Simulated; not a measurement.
# Hg2Na6, r2SCAN: a self-consistent calculation at fixed positions

Program: an electronic-structure code (development build), plane waves with its own PAW datasets. The cell is a known structure type with other elements put in, then strained and with its atoms displaced. It was generated, and needn't be a real material.

## Input

Lengths are in Å, energies in eV and positions fractional. Keys for the starting density, mixing and convergence are left out.

```yaml
crystal:
  lattice:
    - [5.501021, -0.081284, 0.103112]
    - [-2.820905, 4.684561, -0.058096]
    - [0.182849, -0.013391, 9.963034]
  atoms:
    - { symbol: Hg, position: [0.337358, 0.667905, 0.265164] }
    - { symbol: Hg, position: [0.70102, 0.37391, 0.746457] }
    - { symbol: Na, position: [0.060624, 0.086016, 0.254604] }
    - { symbol: Na, position: [0.003175, 0.990791, 0.756845] }
    - { symbol: Na, position: [0.345202, 0.65787, 0.581668] }
    - { symbol: Na, position: [0.644695, 0.287257, 0.064128] }
    - { symbol: Na, position: [0.313832, 0.68911, 0.928025] }
    - { symbol: Na, position: [0.671358, 0.288059, 0.426257] }
kpoints:
  mp_grid: { grid: [4, 4, 2], shift: [0.5, 0.0, 0.0] }
magnetization:
  spin_polarized: false
scf:
  occupations: { method: fermi_dirac, width: 0.0105 }
  lower_state_search: "off"
hamiltonian:
  pseudopotentials: { kind: paw }
  xc: r2scan
basis:
  ecutwfc: 500
```

## Result

- Free energy: -36587.9406 eV per cell, -4573.4926 eV per atom (its zero depends on the PAW datasets)
- Energy extrapolated to zero smearing: -36587.9385 eV per cell
- Valence electrons: 94
- k-points at the start of the run: 16
- Spin: not polarised

Electrons near each atom are the smooth valence density's integral over a sphere (radii in Å: Hg 1.40, Na 1.40). The spheres may overlap, only waves up to 11 Å⁻¹ are summed, and the values aren't ionic charges.

| Atom | Electrons |
|---|---|
| Hg 1 | 18.57 |
| Hg 2 | 18.56 |
| Na 3 | 8.29 |
| Na 4 | 8.26 |
| Na 5 | 8.23 |
| Na 6 | 8.22 |
| Na 7 | 8.22 |
| Na 8 | 8.23 |

Long-wave Fourier components of the smooth valence density, as its integral over the cell times exp(-iG·r), in electrons:

| h k l | d, Å | Re | Im |
|---|---|---|---|
| 0 0 1 | 9.958 | -1.66 | 0.85 |
| 0 0 2 | 4.979 | -29.8 | 3.61 |
| 1 -1 0 | 4.793 | -19.3 | 1.83 |
| 1 0 0 | 4.669 | -14.3 | -1.97 |
| 0 1 0 | 4.642 | -15.9 | -2.28 |
| 1 -1 1 | 4.376 | 18.8 | -2.30 |
| 1 0 1 | 4.278 | -18.6 | 3.73 |
| 1 -1 -1 | 4.264 | -19.7 | -4.14 |
| 0 1 -1 | 4.211 | -6.02 | 3.65 |
| 0 1 1 | 4.205 | 10.3 | -4.31 |
| 1 0 -1 | 4.179 | 20.4 | -4.20 |
| 1 -1 2 | 3.512 | -12.8 | -3.02 |
| 1 0 2 | 3.459 | -8.59 | 3.14 |
| 0 1 -2 | 3.399 | -0.15 | -1.65 |

This state isn't known to be the ground state.
